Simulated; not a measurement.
# Cr2Mn2F10, r2SCAN: a self-consistent calculation at fixed positions

Program: an electronic-structure code (development build), plane waves with its own PAW datasets. The cell is a slab in vacuum. It was generated, and needn't be a real material.

## Input

Lengths are in Å, energies in eV and positions fractional. Keys for the starting density, mixing and convergence are left out.

```yaml
crystal:
  lattice:
    - [6.987047, 0.0, 0.0]
    - [1.583237, 5.070446, 0.0]
    - [0.0, 0.0, 13.63443]
  atoms:
    - { symbol: Cr, position: [0.057497, 0.10474, 0.143766] }
    - { symbol: Cr, position: [0.55942, 0.105493, 0.148] }
    - { symbol: Mn, position: [0.919427, 0.718162, 0.326871] }
    - { symbol: Mn, position: [0.417407, 0.720975, 0.332034] }
    - { symbol: F, position: [0.836412, 0.029367, 0.174151] }
    - { symbol: F, position: [0.301311, 0.172354, 0.119815] }
    - { symbol: F, position: [0.174866, 0.900203, 0.261211] }
    - { symbol: F, position: [0.596255, 0.866002, 0.24534] }
    - { symbol: F, position: [0.993597, 0.287719, 0.027282] }
    - { symbol: F, position: [0.55444, 0.348502, 0.047863] }
    - { symbol: F, position: [0.984552, 0.444399, 0.224402] }
    - { symbol: F, position: [0.655168, 0.837116, 0.046218] }
    - { symbol: F, position: [0.16219, 0.755567, 0.074857] }
    - { symbol: F, position: [0.510579, 0.367426, 0.250646] }
kpoints:
  mp_grid: { grid: [3, 4, 1], shift: [0.0, 0.5, 0.0] }
magnetization:
  spin_polarized: false
scf:
  occupations: { method: methfessel_paxton, width: 0.0258 }
  lower_state_search: "off"
hamiltonian:
  pseudopotentials: { kind: paw }
  xc: r2scan
basis:
  ecutwfc: 500
```

## Result

- Free energy: -22659.4488 eV per cell, -1618.5321 eV per atom (its zero depends on the PAW datasets)
- Energy extrapolated to zero smearing: -22659.4487 eV per cell
- Valence electrons: 128
- k-points at the start of the run: 6
- Spin: not polarised

Electrons near each atom are the smooth valence density's integral over a sphere (radii in Å: Cr 1.40, Mn 1.40, F 0.96). The spheres may overlap, only waves up to 11 Å⁻¹ are summed, and the values aren't ionic charges.

| Atom | Electrons |
|---|---|
| Cr 1 | 14.36 |
| Cr 2 | 14.74 |
| Mn 3 | 13.87 |
| Mn 4 | 14.17 |
| F 5 | 6.83 |
| F 6 | 6.79 |
| F 7 | 6.74 |
| F 8 | 6.78 |
| F 9 | 6.62 |
| F 10 | 6.62 |
| F 11 | 6.71 |
| F 12 | 6.60 |
| F 13 | 6.59 |
| F 14 | 6.72 |

Long-wave Fourier components of the smooth valence density, as its integral over the cell times exp(-iG·r), in electrons:

| h k l | d, Å | Re | Im |
|---|---|---|---|
| 0 0 1 | 13.634 | 38.4 | -93.8 |
| 0 0 2 | 6.817 | -29.5 | -30.1 |
| 1 0 0 | 6.670 | -0.92 | 0.68 |
| 1 0 1 | 5.991 | 0.95 | 2.55 |
| 1 0 -1 | 5.991 | 1.88 | 0.45 |
| 0 1 0 | 5.070 | 20.0 | 6.27 |
| 1 1 0 | 4.781 | -0.44 | 1.33 |
| 1 0 2 | 4.767 | 0.35 | -1.80 |
| 1 0 -2 | 4.767 | 0.77 | 2.27 |
| 0 1 1 | 4.753 | 24.5 | -41.7 |
| 0 1 -1 | 4.753 | 6.04 | -9.09 |
| 0 0 3 | 4.545 | 6.37 | -5.22 |
| 1 1 1 | 4.512 | 1.08 | 1.37 |
| 1 1 -1 | 4.512 | -3.99 | 0.88 |

This state isn't known to be the ground state.
